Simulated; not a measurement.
# Cs3Cl9Mn3, PBE: a self-consistent calculation at fixed positions

Program: an electronic-structure code (development build), plane waves with its own PAW datasets. The cell is strained, with displaced atoms. It was generated, and needn't be a real material.

## Input

Lengths are in Å, energies in eV and positions fractional. Keys for the starting density, mixing and convergence are left out.

```yaml
crystal:
  lattice:
    - [3.549924, 6.098305, 0.039444]
    - [-3.625965, 6.142208, 0.097843]
    - [-0.047597, -3.981166, 8.775322]
  atoms:
    - { symbol: Cs, position: [0.190533, 0.231978, 0.646309] }
    - { symbol: Cs, position: [0.788898, 0.785201, 0.332111] }
    - { symbol: Cl, position: [0.665123, 0.244721, 0.664918] }
    - { symbol: Cl, position: [0.680589, 0.735537, 0.710708] }
    - { symbol: Cl, position: [0.24017, 0.708177, 0.687571] }
    - { symbol: Cl, position: [0.284289, 0.775429, 0.332556] }
    - { symbol: Cl, position: [0.758587, 0.292251, 0.329411] }
    - { symbol: Cl, position: [0.312653, 0.266324, 0.35554] }
    - { symbol: Cs, position: [0.976446, 0.002714, 0.975488] }
    - { symbol: Mn, position: [0.377575, 0.360126, 0.152874] }
    - { symbol: Mn, position: [0.629632, 0.582014, 0.850121] }
    - { symbol: Mn, position: [0.50258, 0.518344, 0.533784] }
    - { symbol: Cl, position: [0.525744, 0.446787, 0.992373] }
    - { symbol: Cl, position: [0.009033, 0.494182, 0.997159] }
    - { symbol: Cl, position: [0.463172, 0.026694, 0.990342] }
kpoints:
  mp_grid: { grid: [3, 3, 2], shift: [0.0, 0.5, 0.0] }
magnetization:
  spin_polarized: false
scf:
  occupations: { method: fermi_dirac }
  lower_state_search: "off"
hamiltonian:
  pseudopotentials: { kind: paw }
  xc: pbe
basis:
  ecutwfc: 420
```

## Result

- Free energy: -38438.6466 eV per cell, -2562.5764 eV per atom (its zero depends on the PAW datasets)
- Energy extrapolated to zero smearing: -38438.3284 eV per cell
- Valence electrons: 135
- k-points at the start of the run: 10
- Spin: not polarised

Electrons near each atom are the smooth valence density's integral over a sphere (radii in Å: Cs 1.40, Cl 1.28, Mn 1.40). The spheres may overlap, only waves up to 11 Å⁻¹ are summed, and the values aren't ionic charges.

| Atom | Electrons |
|---|---|
| Cs 1 | 6.70 |
| Cs 2 | 6.69 |
| Cl 3 | 6.28 |
| Cl 4 | 6.33 |
| Cl 5 | 6.24 |
| Cl 6 | 6.18 |
| Cl 7 | 6.19 |
| Cl 8 | 6.20 |
| Cs 9 | 6.70 |
| Mn 10 | 14.22 |
| Mn 11 | 14.45 |
| Mn 12 | 14.36 |
| Cl 13 | 6.26 |
| Cl 14 | 6.26 |
| Cl 15 | 6.25 |

Long-wave Fourier components of the smooth valence density, as its integral over the cell times exp(-iG·r), in electrons:

| h k l | d, Å | Re | Im |
|---|---|---|---|
| 0 0 1 | 8.819 | 3.53 | 5.62 |
| 0 1 0 | 6.091 | -33.6 | -5.69 |
| 1 0 0 | 5.993 | -35.9 | 0.26 |
| 1 1 -1 | 5.932 | -34.3 | -4.03 |
| 1 1 0 | 5.601 | 15.6 | 0.85 |
| 1 0 -1 | 5.588 | 17.9 | 6.07 |
| 0 1 -1 | 5.576 | 15.7 | 2.49 |
| 0 1 1 | 4.590 | -11.7 | -8.37 |
| 1 0 1 | 4.501 | -9.52 | -0.94 |
| 1 1 -2 | 4.442 | -12.3 | 0.75 |
| 0 0 2 | 4.409 | 2.17 | 0.64 |
| 1 1 1 | 4.047 | 9.94 | 7.58 |
| 1 0 -2 | 4.018 | 14.6 | -7.87 |
| 0 1 -2 | 3.981 | 11.8 | -9.05 |

This state isn't known to be the ground state.
